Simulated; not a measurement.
# Sn2LiNa6Ge, PBE: a self-consistent calculation at fixed positions

Program: an electronic-structure code (development build), plane waves with its own PAW datasets. The cell is a crystal's, with a point defect. It was generated, and needn't be a real material.

## Input

Lengths are in Å, energies in eV and positions fractional. Keys for the starting density, mixing and convergence are left out.

```yaml
crystal:
  lattice:
    - [0.061373, 5.695731, 0.038881]
    - [5.111265, -2.791368, -0.144479]
    - [1.563565, -0.050859, -9.672051]
  atoms:
    - { symbol: Sn, position: [0.158018, 0.307596, 0.739146] }
    - { symbol: Sn, position: [0.825104, 0.670934, 0.248143] }
    - { symbol: Li, position: [0.015886, 0.999808, 0.008063] }
    - { symbol: Na, position: [0.463042, 0.916348, 0.728244] }
    - { symbol: Na, position: [0.50521, 0.084636, 0.280985] }
    - { symbol: Na, position: [0.299402, 0.561002, 0.065546] }
    - { symbol: Na, position: [0.715508, 0.429902, 0.917668] }
    - { symbol: Na, position: [0.18612, 0.359976, 0.394259] }
    - { symbol: Na, position: [0.799831, 0.642051, 0.573148] }
    - { symbol: Ge, position: [0.938434, 0.154033, 0.14722] }
kpoints:
  mp_grid: { grid: [4, 4, 2], shift: [0.0, 0.0, 0.0] }
magnetization:
  spin_polarized: false
scf:
  occupations: { method: fermi_dirac, width: 0.0645 }
  lower_state_search: "off"
hamiltonian:
  pseudopotentials: { kind: paw }
  xc: pbe
basis:
  ecutwfc: 420
```

## Result

- Free energy: -25465.3659 eV per cell, -2546.5366 eV per atom (its zero depends on the PAW datasets)
- Energy extrapolated to zero smearing: -25465.3284 eV per cell
- Valence electrons: 99
- k-points at the start of the run: 20
- Spin: not polarised

Electrons near each atom are the smooth valence density's integral over a sphere (radii in Å: Sn 1.40, Li 1.40, Na 1.40, Ge 1.40). The spheres may overlap, only waves up to 11 Å⁻¹ are summed, and the values aren't ionic charges.

| Atom | Electrons |
|---|---|
| Sn 1 | 12.15 |
| Sn 2 | 12.30 |
| Li 3 | 3.37 |
| Na 4 | 8.24 |
| Na 5 | 8.34 |
| Na 6 | 8.46 |
| Na 7 | 8.25 |
| Na 8 | 8.26 |
| Na 9 | 8.21 |
| Ge 10 | 13.08 |

Long-wave Fourier components of the smooth valence density, as its integral over the cell times exp(-iG·r), in electrons:

| h k l | d, Å | Re | Im |
|---|---|---|---|
| 0 0 1 | 9.630 | 8.20 | -11.5 |
| 0 1 0 | 5.055 | -11.0 | -11.2 |
| 1 0 0 | 5.013 | 11.0 | 3.81 |
| 1 -1 0 | 4.912 | 9.26 | 10.5 |
| 0 1 1 | 4.858 | 1.16 | -9.66 |
| 0 0 2 | 4.815 | -22.1 | -10.4 |
| 1 0 1 | 4.597 | 13.2 | -6.20 |
| 1 -1 -1 | 4.567 | -2.18 | 10.8 |
| 1 0 -1 | 4.310 | -6.82 | 10.4 |
| 1 -1 1 | 4.206 | -2.95 | 3.72 |
| 0 1 -1 | 4.172 | -0.37 | -2.09 |
| 0 1 2 | 3.859 | -7.97 | -1.35 |
| 1 -1 -2 | 3.628 | -8.20 | 2.25 |
| 1 0 2 | 3.617 | 6.15 | -9.17 |

This state isn't known to be the ground state.
